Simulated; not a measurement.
# SnPd2Lu, PBE +U: a self-consistent calculation at fixed positions

Program: an electronic-structure code (development build), plane waves with its own PAW datasets. The cell is a known structure type with other elements put in, at an estimated volume. It was generated, and needn't be a real material.

## Input

Lengths are in Å, energies in eV and positions fractional. Keys for the starting density, mixing and convergence are left out.

```yaml
crystal:
  lattice:
    - [0.0, 3.36351, 3.36351]
    - [3.36351, 0.0, 3.36351]
    - [3.36351, 3.36351, 0.0]
  atoms:
    - { symbol: Sn, position: [0.0, 0.0, 0.0] }
    - { symbol: Pd, position: [0.25, 0.25, 0.25] }
    - { symbol: Pd, position: [0.75, 0.75, 0.75] }
    - { symbol: Lu, position: [0.5, 0.5, 0.5] }
kpoints:
  mp_grid: { grid: [5, 5, 5], shift: [0.0, 0.0, 0.0] }
magnetization:
  spin_polarized: false
scf:
  occupations: { method: gaussian, width: 0.0454 }
  lower_state_search: "off"
hamiltonian:
  pseudopotentials: { kind: paw }
  xc: pbe
  hubbard:
    projectors: all-electron-ortho-atomic
    sites: [{ species: Pd, l: d, u: 4.08, j: 0.67 }]
basis:
  ecutwfc: 420
```

## Result

- Free energy: -34703.8751 eV per cell, -8675.9688 eV per atom (its zero depends on the PAW datasets)
- Energy extrapolated to zero smearing: -34703.8727 eV per cell
- Valence electrons: 75
- k-points at the start of the run: 10
- Spin: not polarised

Electrons near each atom are the smooth valence density's integral over a sphere (radii in Å: Sn 1.40, Pd 1.40, Lu 1.40). The spheres may overlap, only waves up to 11 Å⁻¹ are summed, and the values aren't ionic charges.

| Atom | Electrons |
|---|---|
| Sn 1 | 12.28 |
| Pd 2 | 17.41 |
| Pd 3 | 17.41 |
| Lu 4 | 22.87 |

Eigenvalues of the Hubbard occupation matrices (for one spin):

- Pd 2 4d: 0.94 0.94 0.94 0.96 0.96
- Pd 3 4d: 0.94 0.94 0.94 0.96 0.96

Long-wave Fourier components of the smooth valence density, as its integral over the cell times exp(-iG·r), in electrons:

| h k l | d, Å | Re | Im |
|---|---|---|---|
| 0 1 0 | 3.884 | -9.63 | 0.00 |
| 1 0 0 | 3.884 | -9.63 | 0.00 |
| 1 1 1 | 3.884 | -9.63 | 0.00 |
| 0 0 1 | 3.884 | -9.63 | 0.00 |
| 0 1 1 | 3.364 | 1.69 | 0.00 |
| 1 0 1 | 3.364 | 1.69 | 0.00 |
| 1 1 0 | 3.364 | 1.69 | 0.00 |
| 1 1 2 | 2.378 | 39.8 | 0.00 |
| 1 2 1 | 2.378 | 39.8 | 0.00 |
| 1 -1 0 | 2.378 | 39.8 | 0.00 |
| 2 1 1 | 2.378 | 39.8 | 0.00 |
| 0 1 -1 | 2.378 | 39.8 | 0.00 |
| 1 0 -1 | 2.378 | 39.8 | 0.00 |
| 0 2 1 | 2.028 | -7.43 | 0.00 |

This state isn't known to be the ground state.
